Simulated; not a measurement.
# O4CaGeLi2, r2SCAN: a self-consistent calculation at fixed positions

Program: an electronic-structure code (development build), plane waves with its own PAW datasets. The cell is strained, with displaced atoms. It was generated, and needn't be a real material.

## Input

Lengths are in Å, energies in eV and positions fractional. Keys for the starting density, mixing and convergence are left out.

```yaml
crystal:
  lattice:
    - [-2.741939, 2.399834, 3.41693]
    - [2.51997, -2.705999, 3.482563]
    - [2.69977, 2.66383, -3.655594]
  atoms:
    - { symbol: O, position: [0.351979, 0.399733, 0.399989] }
    - { symbol: O, position: [0.676236, 0.01542, 0.994107] }
    - { symbol: O, position: [0.906517, 0.924537, 0.574943] }
    - { symbol: O, position: [0.061003, 0.607771, 0.019097] }
    - { symbol: Ca, position: [0.496715, 0.510534, 0.027833] }
    - { symbol: Ge, position: [0.013177, 0.055077, 0.044321] }
    - { symbol: Li, position: [0.869233, 0.28901, 0.614295] }
    - { symbol: Li, position: [0.24791, 0.709266, 0.495888] }
kpoints:
  mp_grid: { grid: [5, 5, 5], shift: [0.0, 0.5, 0.5] }
magnetization:
  spin_polarized: false
scf:
  occupations: { method: fermi_dirac }
  lower_state_search: "off"
hamiltonian:
  pseudopotentials: { kind: paw }
  xc: r2scan
basis:
  ecutwfc: 500
```

## Result

- Free energy: -8813.9301 eV per cell, -1101.7413 eV per atom (its zero depends on the PAW datasets)
- Energy extrapolated to zero smearing: -8813.9301 eV per cell
- Valence electrons: 54
- k-points at the start of the run: 63
- Spin: not polarised

Electrons near each atom are the smooth valence density's integral over a sphere (radii in Å: O 0.95, Ca 1.40, Ge 1.40, Li 1.40). The spheres may overlap, only waves up to 11 Å⁻¹ are summed, and the values aren't ionic charges.

| Atom | Electrons |
|---|---|
| O 1 | 5.91 |
| O 2 | 5.96 |
| O 3 | 5.73 |
| O 4 | 5.72 |
| Ca 5 | 8.62 |
| Ge 6 | 15.34 |
| Li 7 | 4.92 |
| Li 8 | 4.69 |

Long-wave Fourier components of the smooth valence density, as the integral over the cell of the density times exp(-iG·r), in electrons:

| h k l | d, Å | Re | Im |
|---|---|---|---|
| 1 0 -1 | 4.290 | 9.42 | 1.13 |
| 0 1 -1 | 4.258 | 6.37 | -3.94 |
| 0 1 0 | 4.024 | 3.78 | -1.02 |
| 1 0 0 | 3.899 | 9.15 | -0.17 |
| 1 -1 0 | 3.664 | 15.0 | 9.71 |
| 0 0 1 | 3.588 | 14.2 | -3.77 |
| 1 1 -1 | 3.433 | 4.55 | -0.84 |
| 1 1 -2 | 2.631 | 15.1 | 16.0 |
| 1 -1 -1 | 2.605 | 2.45 | 6.71 |
| 0 2 -1 | 2.531 | 17.4 | -13.2 |
| 1 -1 1 | 2.524 | 3.33 | -1.73 |
| 2 0 -1 | 2.480 | 15.6 | -12.4 |
| 1 1 0 | 2.353 | 13.1 | 9.27 |
| 1 0 -2 | 2.246 | 0.91 | 9.27 |

This state isn't known to be the ground state.
